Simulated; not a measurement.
# I8, r2SCAN: a self-consistent calculation at fixed positions

Program: an electronic-structure code (development build), plane waves with its own PAW datasets. The cell is strained, with displaced atoms. It was generated, and needn't be a real material.

## Input

Lengths are in Å, energies in eV and positions fractional. Keys for the starting density, mixing and convergence are left out.

```yaml
crystal:
  lattice:
    - [3.294364, 7.106673, 0.030445]
    - [3.671268, -2.560601, -0.16109]
    - [3.792803, 2.07296, -9.389515]
  atoms:
    - { symbol: I, position: [0.161301, 0.036383, 0.87404] }
    - { symbol: I, position: [0.612089, 0.510251, 0.88063] }
    - { symbol: I, position: [0.519686, 0.138988, 0.388015] }
    - { symbol: I, position: [0.992404, 0.670914, 0.379475] }
    - { symbol: I, position: [0.401344, 0.589153, 0.09857] }
    - { symbol: I, position: [0.867162, 0.033142, 0.125719] }
    - { symbol: I, position: [0.046204, 0.412652, 0.607037] }
    - { symbol: I, position: [0.532555, 0.863815, 0.619314] }
kpoints:
  mp_grid: { grid: [3, 4, 2], shift: [0.0, 0.5, 0.5] }
magnetization:
  spin_polarized: false
scf:
  occupations: { method: cold, width: 0.0242 }
  lower_state_search: "off"
hamiltonian:
  pseudopotentials: { kind: paw }
  xc: r2scan
basis:
  ecutwfc: 500
```

## Result

- Free energy: -60222.6271 eV per cell, -7527.8284 eV per atom (its zero depends on the PAW datasets)
- Energy extrapolated to zero smearing: -60222.6271 eV per cell
- Valence electrons: 136
- k-points at the start of the run: 12
- Spin: not polarised

Electrons near each atom are the smooth valence density's integral over a sphere (radii in Å: I 1.40). The spheres may overlap, only waves up to 11 Å⁻¹ are summed, and the values aren't ionic charges.

| Atom | Electrons |
|---|---|
| I 1 | 15.01 |
| I 2 | 15.17 |
| I 3 | 15.14 |
| I 4 | 15.09 |
| I 5 | 15.16 |
| I 6 | 14.99 |
| I 7 | 15.09 |
| I 8 | 15.14 |

Long-wave Fourier components of the smooth valence density, as its integral over the cell times exp(-iG·r), in electrons:

| h k l | d, Å | Re | Im |
|---|---|---|---|
| 0 0 1 | 9.305 | -0.81 | 1.15 |
| 1 0 1 | 7.135 | 1.93 | -5.92 |
| 1 0 0 | 7.116 | -5.77 | 0.67 |
| 1 0 2 | 4.843 | -1.94 | -3.22 |
| 1 0 -1 | 4.825 | -12.0 | 1.76 |
| 0 0 2 | 4.652 | 11.9 | 0.88 |
| 0 1 1 | 4.354 | 2.49 | -4.94 |
| 0 1 0 | 4.210 | 0.95 | 6.44 |
| 1 -1 0 | 4.143 | 0.88 | 6.53 |
| 1 -1 -1 | 3.885 | 43.0 | -1.36 |
| 2 0 1 | 3.857 | 3.60 | 5.64 |
| 0 1 2 | 3.722 | 1.72 | 2.16 |
| 1 -1 1 | 3.692 | 40.3 | 10.2 |
| 2 0 2 | 3.568 | 40.8 | -2.45 |

This state isn't known to be the ground state.
